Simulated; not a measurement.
# SrBHf3, r2SCAN: a self-consistent calculation at fixed positions

Program: an electronic-structure code (development build), plane waves with its own PAW datasets. The cell is a known structure type with other elements put in, at an estimated volume. It was generated, and needn't be a real material.

## Input

Lengths are in Å, energies in eV and positions fractional. Keys for the starting density, mixing and convergence are left out.

```yaml
crystal:
  lattice:
    - [4.318539, 0.0, 0.0]
    - [0.0, 4.318539, 0.0]
    - [0.0, 0.0, 4.318539]
  atoms:
    - { symbol: Sr, position: [0.0, 0.0, 0.0] }
    - { symbol: B, position: [0.5, 0.5, 0.5] }
    - { symbol: Hf, position: [0.0, 0.5, 0.5] }
    - { symbol: Hf, position: [0.5, 0.0, 0.5] }
    - { symbol: Hf, position: [0.5, 0.5, 0.0] }
kpoints:
  mp_grid: { grid: [4, 4, 4], shift: [0.5, 0.5, 0.5] }
magnetization:
  spin_polarized: false
scf:
  occupations: { method: fermi_dirac }
  lower_state_search: "off"
hamiltonian:
  pseudopotentials: { kind: paw }
  xc: r2scan
basis:
  ecutwfc: 500
```

## Result

- Free energy: -50905.3629 eV per cell, -10181.0726 eV per atom (its zero depends on the PAW datasets)
- Energy extrapolated to zero smearing: -50905.2776 eV per cell
- Valence electrons: 91
- k-points at the start of the run: 4
- Spin: not polarised

Electrons near each atom are the smooth valence density's integral over a sphere (radii in Å: Sr 1.40, B 1.15, Hf 1.40). The spheres may overlap, only waves up to 11 Å⁻¹ are summed, and the values aren't ionic charges.

| Atom | Electrons |
|---|---|
| Sr 1 | 8.59 |
| B 2 | 3.71 |
| Hf 3 | 24.54 |
| Hf 4 | 24.54 |
| Hf 5 | 24.54 |

Long-wave Fourier components of the smooth valence density, as its integral over the cell times exp(-iG·r), in electrons:

| h k l | d, Å | Re | Im |
|---|---|---|---|
| 0 0 1 | 4.319 | -16.7 | 0.00 |
| 0 1 0 | 4.319 | -16.7 | 0.00 |
| 1 0 0 | 4.319 | -16.7 | 0.00 |
| 0 1 1 | 3.054 | -11.3 | 0.00 |
| 0 1 -1 | 3.054 | -11.3 | 0.00 |
| 1 0 1 | 3.054 | -11.3 | 0.00 |
| 1 0 -1 | 3.054 | -11.3 | 0.00 |
| 1 1 0 | 3.054 | -11.3 | 0.00 |
| 1 -1 0 | 3.054 | -11.3 | 0.00 |
| 1 1 1 | 2.493 | 47.8 | 0.00 |
| 1 1 -1 | 2.493 | 47.8 | 0.00 |
| 1 -1 1 | 2.493 | 47.8 | 0.00 |
| 1 -1 -1 | 2.493 | 47.8 | 0.00 |
| 0 0 2 | 2.159 | 43.3 | 0.00 |

This state isn't known to be the ground state.
